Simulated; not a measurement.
# TmK3O8V2, PBE: a self-consistent calculation at fixed positions

Program: an electronic-structure code (development build), plane waves with its own PAW datasets. The cell is strained, with displaced atoms. It was generated, and needn't be a real material.

## Input

Lengths are in Å, energies in eV and positions fractional. Keys for the starting density, mixing and convergence are left out.

```yaml
crystal:
  lattice:
    - [2.860054, 5.05274, -0.028608]
    - [-2.959466, 5.110135, -0.049272]
    - [0.026722, -0.058147, 7.906766]
  atoms:
    - { symbol: Tm, position: [0.003127, 0.001909, 0.500896] }
    - { symbol: K, position: [0.674108, 0.655983, 0.704911] }
    - { symbol: K, position: [0.342489, 0.332217, 0.299171] }
    - { symbol: O, position: [0.676647, 0.657589, 0.039179] }
    - { symbol: O, position: [0.334731, 0.336169, 0.966591] }
    - { symbol: O, position: [0.170877, 0.650453, 0.673145] }
    - { symbol: O, position: [0.172948, 0.17259, 0.67328] }
    - { symbol: O, position: [0.648477, 0.17238, 0.673001] }
    - { symbol: O, position: [0.818297, 0.356949, 0.329055] }
    - { symbol: O, position: [0.357058, 0.813054, 0.331073] }
    - { symbol: O, position: [0.825547, 0.824359, 0.334147] }
    - { symbol: V, position: [0.671446, 0.662189, 0.254678] }
    - { symbol: V, position: [0.3254, 0.343751, 0.745969] }
    - { symbol: K, position: [0.999768, 0.001719, 0.998232] }
kpoints:
  mp_grid: { grid: [4, 4, 3], shift: [0.5, 0.5, 0.5] }
magnetization:
  spin_polarized: false
scf:
  occupations: { method: fermi_dirac }
  lower_state_search: "off"
hamiltonian:
  pseudopotentials: { kind: paw }
  xc: pbe
basis:
  ecutwfc: 420
```

## Result

- Free energy: -27903.5369 eV per cell, -1993.1098 eV per atom (its zero depends on the PAW datasets)
- Energy extrapolated to zero smearing: -27903.2621 eV per cell
- Valence electrons: 124
- k-points at the start of the run: 24
- Spin: not polarised

Electrons near each atom are the smooth valence density's integral over a sphere (radii in Å: Tm 1.40, K 1.40, O 0.95, V 1.40). The spheres may overlap, only waves up to 11 Å⁻¹ are summed, and the values aren't ionic charges.

| Atom | Electrons |
|---|---|
| Tm 1 | 20.99 |
| K 2 | 7.86 |
| K 3 | 7.86 |
| O 4 | 5.65 |
| O 5 | 5.61 |
| O 6 | 5.76 |
| O 7 | 5.73 |
| O 8 | 5.73 |
| O 9 | 5.77 |
| O 10 | 5.76 |
| O 11 | 5.74 |
| V 12 | 15.11 |
| V 13 | 14.78 |
| K 14 | 7.77 |

Long-wave Fourier components of the smooth valence density, as its integral over the cell times exp(-iG·r), in electrons:

| h k l | d, Å | Re | Im |
|---|---|---|---|
| 0 0 1 | 7.906 | -23.9 | 0.29 |
| 0 1 0 | 5.092 | 4.79 | -0.06 |
| 1 1 0 | 5.080 | 7.43 | -0.30 |
| 1 0 0 | 5.007 | 7.44 | 0.42 |
| 0 1 -1 | 4.307 | -34.3 | -0.57 |
| 1 1 -1 | 4.303 | 1.00 | 0.44 |
| 0 1 1 | 4.255 | 0.79 | 0.04 |
| 1 1 1 | 4.245 | -34.1 | 0.47 |
| 1 0 -1 | 4.233 | -34.5 | -1.17 |
| 1 0 1 | 4.227 | 2.00 | 1.58 |
| 0 0 2 | 3.953 | -12.9 | 0.44 |
| 0 1 -2 | 3.143 | 29.4 | -0.16 |
| 1 1 -2 | 3.143 | 28.4 | -0.60 |
| 1 0 -2 | 3.105 | 27.7 | 0.34 |

This state isn't known to be the ground state.
